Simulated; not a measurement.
# Bi6CdS8, r2SCAN: a self-consistent calculation at fixed positions

Program: an electronic-structure code (development build), plane waves with its own PAW datasets. The cell is a crystal's, with a point defect. It was generated, and needn't be a real material.

## Input

Lengths are in Å, energies in eV and positions fractional. Keys for the starting density, mixing and convergence are left out.

```yaml
crystal:
  lattice:
    - [-0.003063, 3.974777, -0.020516]
    - [6.519931, -1.992412, 0.037462]
    - [2.511817, 0.074367, -14.721968]
  atoms:
    - { symbol: Bi, position: [0.729815, 0.498183, 0.868886] }
    - { symbol: Bi, position: [0.263879, 0.501125, 0.125755] }
    - { symbol: Bi, position: [0.334227, 0.689745, 0.567046] }
    - { symbol: Bi, position: [0.665608, 0.311504, 0.43327] }
    - { symbol: Bi, position: [0.042339, 0.100313, 0.678902] }
    - { symbol: Bi, position: [0.944554, 0.900011, 0.320876] }
    - { symbol: Cd, position: [0.008291, 0.996524, 0.003786] }
    - { symbol: S, position: [0.642133, 0.272934, 0.036359] }
    - { symbol: S, position: [0.359099, 0.733228, 0.966444] }
    - { symbol: S, position: [0.134421, 0.221603, 0.844284] }
    - { symbol: S, position: [0.862555, 0.772356, 0.153853] }
    - { symbol: S, position: [0.973787, 0.007781, 0.499211] }
    - { symbol: S, position: [0.692506, 0.39921, 0.615603] }
    - { symbol: S, position: [0.299056, 0.587707, 0.38552] }
    - { symbol: S, position: [0.396993, 0.840834, 0.727132] }
kpoints:
  mp_grid: { grid: [5, 3, 2], shift: [0.0, 0.0, 0.5] }
magnetization:
  spin_polarized: false
scf:
  occupations: { method: fermi_dirac }
  lower_state_search: "off"
hamiltonian:
  pseudopotentials: { kind: paw }
  xc: r2scan
total_charge: -2
basis:
  ecutwfc: 500
```

## Result

- Free energy: -89964.5716 eV per cell, -5997.6381 eV per atom (its zero depends on the PAW datasets)
- Energy extrapolated to zero smearing: -89964.4259 eV per cell
- Valence electrons: 160
- k-points at the start of the run: 15
- Spin: not polarised

Electrons near each atom are the smooth valence density's integral over a sphere (radii in Å: Bi 1.40, Cd 1.40, S 1.32). The spheres may overlap, only waves up to 11 Å⁻¹ are summed, and the values aren't ionic charges.

| Atom | Electrons |
|---|---|
| Bi 1 | 12.72 |
| Bi 2 | 12.76 |
| Bi 3 | 12.78 |
| Bi 4 | 12.83 |
| Bi 5 | 12.84 |
| Bi 6 | 12.78 |
| Cd 7 | 18.76 |
| S 8 | 5.35 |
| S 9 | 5.37 |
| S 10 | 5.39 |
| S 11 | 5.41 |
| S 12 | 5.37 |
| S 13 | 5.39 |
| S 14 | 5.36 |
| S 15 | 5.39 |

Long-wave Fourier components of the smooth valence density, as its integral over the cell times exp(-iG·r), in electrons:

| h k l | d, Å | Re | Im |
|---|---|---|---|
| 0 0 1 | 14.732 | 3.16 | 5.53 |
| 0 0 2 | 7.366 | 25.5 | -2.53 |
| 0 1 0 | 6.430 | 3.61 | 4.02 |
| 0 1 1 | 6.283 | 10.4 | 2.55 |
| 0 1 -1 | 5.568 | -7.87 | -1.67 |
| 0 1 2 | 5.293 | 6.34 | -4.82 |
| 0 0 3 | 4.911 | 15.9 | -6.48 |
| 0 1 -2 | 4.493 | -5.24 | -1.75 |
| 0 1 3 | 4.254 | 24.2 | 0.10 |
| 1 -1 0 | 3.801 | 23.0 | 1.49 |
| 1 0 0 | 3.794 | 20.3 | -1.64 |
| 1 0 1 | 3.727 | 13.2 | -4.87 |
| 1 -1 -1 | 3.715 | 15.0 | 1.49 |
| 0 0 4 | 3.683 | -10.8 | -1.02 |

This state isn't known to be the ground state.
